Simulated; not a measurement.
# PbDyAu, r2SCAN: a self-consistent calculation at fixed positions

Program: an electronic-structure code (development build), plane waves with its own PAW datasets. The cell is strained, with displaced atoms. It was generated, and needn't be a real material.

## Input

Lengths are in Å, energies in eV and positions fractional. Keys for the starting density, mixing and convergence are left out.

```yaml
crystal:
  lattice:
    - [0.069937, 3.169903, 3.351106]
    - [3.33739, 0.011483, 3.409561]
    - [3.445764, 3.336732, -0.096891]
  atoms:
    - { symbol: Pb, position: [0.025998, 0.987054, 0.956644] }
    - { symbol: Dy, position: [0.475383, 0.511162, 0.514992] }
    - { symbol: Au, position: [0.252232, 0.26902, 0.260197] }
kpoints:
  mp_grid: { grid: [5, 5, 5], shift: [0.0, 0.5, 0.0] }
magnetization:
  spin_polarized: false
scf:
  occupations: { method: fermi_dirac }
  lower_state_search: standard
hamiltonian:
  pseudopotentials: { kind: paw }
  xc: r2scan
basis:
  ecutwfc: 500
```

## Result

- Free energy: -35699.7410 eV per cell, -11899.9137 eV per atom (its zero depends on the PAW datasets)
- Energy extrapolated to zero smearing: -35699.5811 eV per cell
- Valence electrons: 53
- k-points at the start of the run: 63
- Spin: not polarised

Electrons near each atom are the smooth valence density's integral over a sphere (radii in Å: Pb 1.40, Dy 1.40, Au 1.40). The spheres may overlap, only waves up to 11 Å⁻¹ are summed, and the values aren't ionic charges.

| Atom | Electrons |
|---|---|
| Pb 1 | 12.22 |
| Dy 2 | 17.89 |
| Au 3 | 18.08 |

Long-wave Fourier components of the smooth valence density, as the integral over the cell of the density times exp(-iG·r), in electrons:

| h k l | d, Å | Re | Im |
|---|---|---|---|
| 0 0 1 | 4.004 | -6.51 | -10.4 |
| 1 1 1 | 3.853 | -2.70 | 15.7 |
| 0 1 0 | 3.831 | -6.96 | -12.2 |
| 1 0 0 | 3.741 | -5.43 | -17.6 |
| 1 1 0 | 3.426 | 9.29 | 2.18 |
| 0 1 1 | 3.353 | 8.61 | 3.02 |
| 1 0 1 | 3.241 | 8.84 | 2.66 |
| 0 1 -1 | 2.411 | 25.4 | -1.33 |
| 1 0 -1 | 2.408 | 24.6 | 0.69 |
| 1 1 2 | 2.396 | 24.3 | -0.97 |
| 1 2 1 | 2.385 | 24.5 | -2.18 |
| 2 1 1 | 2.302 | 23.8 | -0.22 |
| 1 -1 0 | 2.270 | 23.3 | 1.88 |
| 1 1 -1 | 2.095 | -5.25 | -10.7 |

This state isn't known to be the ground state. Spin polarisation was switched off, and a magnetic state may lie much lower.
